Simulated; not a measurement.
# Hg2Cl8PdRb2, a composed functional: a self-consistent calculation at fixed positions

Program: an electronic-structure code (development build), plane waves with its own PAW datasets. The cell is strained, with displaced atoms. It was generated, and needn't be a real material.

## Input

Lengths are in Å, energies in eV and positions fractional. Keys for the starting density, mixing and convergence are left out.

```yaml
crystal:
  lattice:
    - [5.759617, 3.356205, -0.026175]
    - [5.804815, -3.432089, -0.020835]
    - [3.429063, -0.015013, -9.074473]
  atoms:
    - { symbol: Hg, position: [0.153942, 0.135346, 0.581295] }
    - { symbol: Hg, position: [0.851128, 0.873277, 0.404724] }
    - { symbol: Cl, position: [0.933922, 0.905982, 0.693587] }
    - { symbol: Cl, position: [0.104502, 0.062765, 0.305221] }
    - { symbol: Cl, position: [0.894544, 0.367597, 0.863564] }
    - { symbol: Cl, position: [0.618205, 0.106958, 0.133895] }
    - { symbol: Cl, position: [0.074175, 0.639016, 0.134213] }
    - { symbol: Cl, position: [0.403173, 0.906027, 0.86335] }
    - { symbol: Pd, position: [0.021371, 0.0031, 0.984675] }
    - { symbol: Rb, position: [0.40537, 0.38549, 0.806137] }
    - { symbol: Rb, position: [0.630631, 0.629569, 0.167611] }
    - { symbol: Cl, position: [0.340039, 0.324364, 0.510637] }
    - { symbol: Cl, position: [0.698745, 0.634278, 0.500094] }
kpoints:
  mp_grid: { grid: [3, 3, 2], shift: [0.5, 0.0, 0.0] }
magnetization:
  spin_polarized: false
scf:
  occupations: { method: fermi_dirac, width: 0.0183 }
  lower_state_search: "off"
hamiltonian:
  pseudopotentials: { kind: paw }
  xc: { exchange: { b88: 0.33, pbe: 0.67 }, correlation: lyp }
basis:
  ecutwfc: 420
```

## Result

- Free energy: -49811.3141 eV per cell, -3831.6395 eV per atom (its zero depends on the PAW datasets)
- Energy extrapolated to zero smearing: -49811.3141 eV per cell
- Valence electrons: 132
- k-points at the start of the run: 10
- Spin: not polarised

Electrons near each atom are the smooth valence density's integral over a sphere (radii in Å: Hg 1.40, Cl 1.28, Pd 1.40, Rb 1.40). The spheres may overlap, only waves up to 11 Å⁻¹ are summed, and the values aren't ionic charges.

| Atom | Electrons |
|---|---|
| Hg 1 | 18.83 |
| Hg 2 | 18.68 |
| Cl 3 | 6.18 |
| Cl 4 | 6.19 |
| Cl 5 | 6.29 |
| Cl 6 | 6.19 |
| Cl 7 | 6.25 |
| Cl 8 | 6.25 |
| Pd 9 | 17.36 |
| Rb 10 | 7.45 |
| Rb 11 | 7.47 |
| Cl 12 | 6.55 |
| Cl 13 | 6.38 |

Long-wave Fourier components of the smooth valence density, as its integral over the cell times exp(-iG·r), in electrons:

| h k l | d, Å | Re | Im |
|---|---|---|---|
| 0 0 1 | 9.060 | -8.27 | 1.33 |
| 0 1 0 | 5.781 | 34.6 | -0.50 |
| 1 0 0 | 5.714 | 30.8 | -0.27 |
| 1 1 1 | 5.602 | 35.3 | 0.12 |
| 1 1 0 | 5.400 | 5.11 | -2.25 |
| 0 1 1 | 5.356 | 14.0 | 0.95 |
| 1 0 1 | 5.311 | 14.4 | -0.32 |
| 0 0 2 | 4.530 | 20.2 | 1.88 |
| 0 1 -1 | 4.501 | -20.7 | 2.71 |
| 1 0 -1 | 4.465 | -20.1 | 1.63 |
| 1 1 2 | 4.311 | -8.24 | -0.56 |
| 1 1 -1 | 4.046 | 7.89 | -4.61 |
| 0 1 2 | 3.948 | 6.08 | 2.43 |
| 1 0 2 | 3.933 | 3.85 | 0.56 |

This state isn't known to be the ground state.
